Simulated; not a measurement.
# Ir3PbB, r2SCAN: a self-consistent calculation at fixed positions

Program: an electronic-structure code (development build), plane waves with its own PAW datasets. The cell is a known structure type with other elements put in, at an estimated volume. It was generated, and needn't be a real material.

## Input

Lengths are in Å, energies in eV and positions fractional. Keys for the starting density, mixing and convergence are left out.

```yaml
crystal:
  lattice:
    - [4.145304, 0.0, 0.0]
    - [0.0, 4.145304, 0.0]
    - [0.0, 0.0, 4.145304]
  atoms:
    - { symbol: Ir, position: [0.0, 0.5, 0.5] }
    - { symbol: Ir, position: [0.5, 0.0, 0.5] }
    - { symbol: Ir, position: [0.5, 0.5, 0.0] }
    - { symbol: Pb, position: [0.0, 0.0, 0.0] }
    - { symbol: B, position: [0.5, 0.5, 0.5] }
kpoints:
  mp_grid: { grid: [4, 4, 4], shift: [0.5, 0.5, 0.5] }
magnetization:
  spin_polarized: false
scf:
  occupations: { method: fermi_dirac }
  lower_state_search: "off"
hamiltonian:
  pseudopotentials: { kind: paw }
  xc: r2scan
basis:
  ecutwfc: 500
```

## Result

- Free energy: -47922.1472 eV per cell, -9584.4294 eV per atom (its zero depends on the PAW datasets)
- Energy extrapolated to zero smearing: -47922.0793 eV per cell
- Valence electrons: 68
- k-points at the start of the run: 4
- Spin: not polarised

Electrons near each atom are the smooth valence density's integral over a sphere (radii in Å: Ir 1.40, Pb 1.40, B 1.15). The spheres may overlap, only waves up to 11 Å⁻¹ are summed, and the values aren't ionic charges.

| Atom | Electrons |
|---|---|
| Ir 1 | 16.26 |
| Ir 2 | 16.26 |
| Ir 3 | 16.26 |
| Pb 4 | 12.13 |
| B 5 | 3.85 |

Long-wave Fourier components of the smooth valence density, as its integral over the cell times exp(-iG·r), in electrons:

| h k l | d, Å | Re | Im |
|---|---|---|---|
| 0 0 1 | 4.145 | -4.93 | 0.00 |
| 0 1 0 | 4.145 | -4.93 | 0.00 |
| 1 0 0 | 4.145 | -4.93 | 0.00 |
| 0 1 1 | 2.931 | -1.18 | 0.00 |
| 0 1 -1 | 2.931 | -1.18 | 0.00 |
| 1 0 1 | 2.931 | -1.18 | 0.00 |
| 1 0 -1 | 2.931 | -1.18 | 0.00 |
| 1 1 0 | 2.931 | -1.18 | 0.00 |
| 1 -1 0 | 2.931 | -1.18 | 0.00 |
| 1 1 1 | 2.393 | 27.7 | 0.00 |
| 1 1 -1 | 2.393 | 27.7 | 0.00 |
| 1 -1 1 | 2.393 | 27.7 | 0.00 |
| 1 -1 -1 | 2.393 | 27.7 | 0.00 |
| 0 0 2 | 2.073 | 23.4 | 0.00 |

This state isn't known to be the ground state.
